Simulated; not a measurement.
# O6Ba2MoMn, r2SCAN: a self-consistent calculation at fixed positions

Program: an electronic-structure code (development build), plane waves with its own PAW datasets. The cell is strained, with displaced atoms. It was generated, and needn't be a real material.

## Input

Lengths are in Å, energies in eV and positions fractional. Keys for the starting density, mixing and convergence are left out.

```yaml
crystal:
  lattice:
    - [-0.008607, 3.812845, 4.132855]
    - [4.333834, -0.207631, 4.331879]
    - [4.203096, 3.88113, -0.076892]
  atoms:
    - { symbol: O, position: [0.746381, 0.257014, 0.243236] }
    - { symbol: O, position: [0.281198, 0.753859, 0.26989] }
    - { symbol: O, position: [0.24644, 0.764429, 0.725389] }
    - { symbol: O, position: [0.733501, 0.287509, 0.708572] }
    - { symbol: O, position: [0.3, 0.222878, 0.707912] }
    - { symbol: O, position: [0.738229, 0.744435, 0.245308] }
    - { symbol: Ba, position: [0.221769, 0.270301, 0.256852] }
    - { symbol: Ba, position: [0.746104, 0.745469, 0.752845] }
    - { symbol: Mo, position: [0.511519, 0.506721, 0.492328] }
    - { symbol: Mn, position: [0.976279, 0.973617, 0.030222] }
kpoints:
  mp_grid: { grid: [4, 4, 4], shift: [0.0, 0.0, 0.0] }
magnetization:
  spin_polarized: false
scf:
  occupations: { method: fermi_dirac }
  lower_state_search: "off"
hamiltonian:
  pseudopotentials: { kind: paw }
  xc: r2scan
basis:
  ecutwfc: 500
```

## Result

- Free energy: -24218.1015 eV per cell, -2421.8102 eV per atom (its zero depends on the PAW datasets)
- Energy extrapolated to zero smearing: -24217.9943 eV per cell
- Valence electrons: 85
- k-points at the start of the run: 36
- Spin: not polarised

Electrons near each atom are the smooth valence density's integral over a sphere (radii in Å: O 0.95, Ba 1.40, Mo 1.40, Mn 1.40). The spheres may overlap, only waves up to 11 Å⁻¹ are summed, and the values aren't ionic charges.

| Atom | Electrons |
|---|---|
| O 1 | 5.64 |
| O 2 | 5.78 |
| O 3 | 5.64 |
| O 4 | 5.83 |
| O 5 | 5.61 |
| O 6 | 5.72 |
| Ba 7 | 7.37 |
| Ba 8 | 7.36 |
| Mo 9 | 13.70 |
| Mn 10 | 14.24 |

Long-wave Fourier components of the smooth valence density, as its integral over the cell times exp(-iG·r), in electrons:

| h k l | d, Å | Re | Im |
|---|---|---|---|
| 0 1 0 | 5.008 | 0.73 | 2.77 |
| 0 0 1 | 4.807 | -2.24 | -3.25 |
| 1 0 0 | 4.698 | -0.75 | 2.94 |
| 1 1 1 | 4.675 | -0.71 | 2.38 |
| 0 1 1 | 4.270 | 20.8 | 2.27 |
| 1 1 0 | 4.262 | 20.6 | -0.08 |
| 1 0 1 | 3.943 | 21.9 | -0.12 |
| 1 2 1 | 3.058 | 15.2 | -2.16 |
| 0 1 -1 | 2.995 | 15.3 | 3.41 |
| 1 0 -1 | 2.977 | 15.3 | 5.37 |
| 1 -1 0 | 2.945 | 14.9 | -2.87 |
| 1 1 2 | 2.851 | 15.1 | 0.52 |
| 2 1 1 | 2.803 | 14.6 | 4.26 |
| 1 2 0 | 2.630 | 2.76 | 5.64 |

This state isn't known to be the ground state.
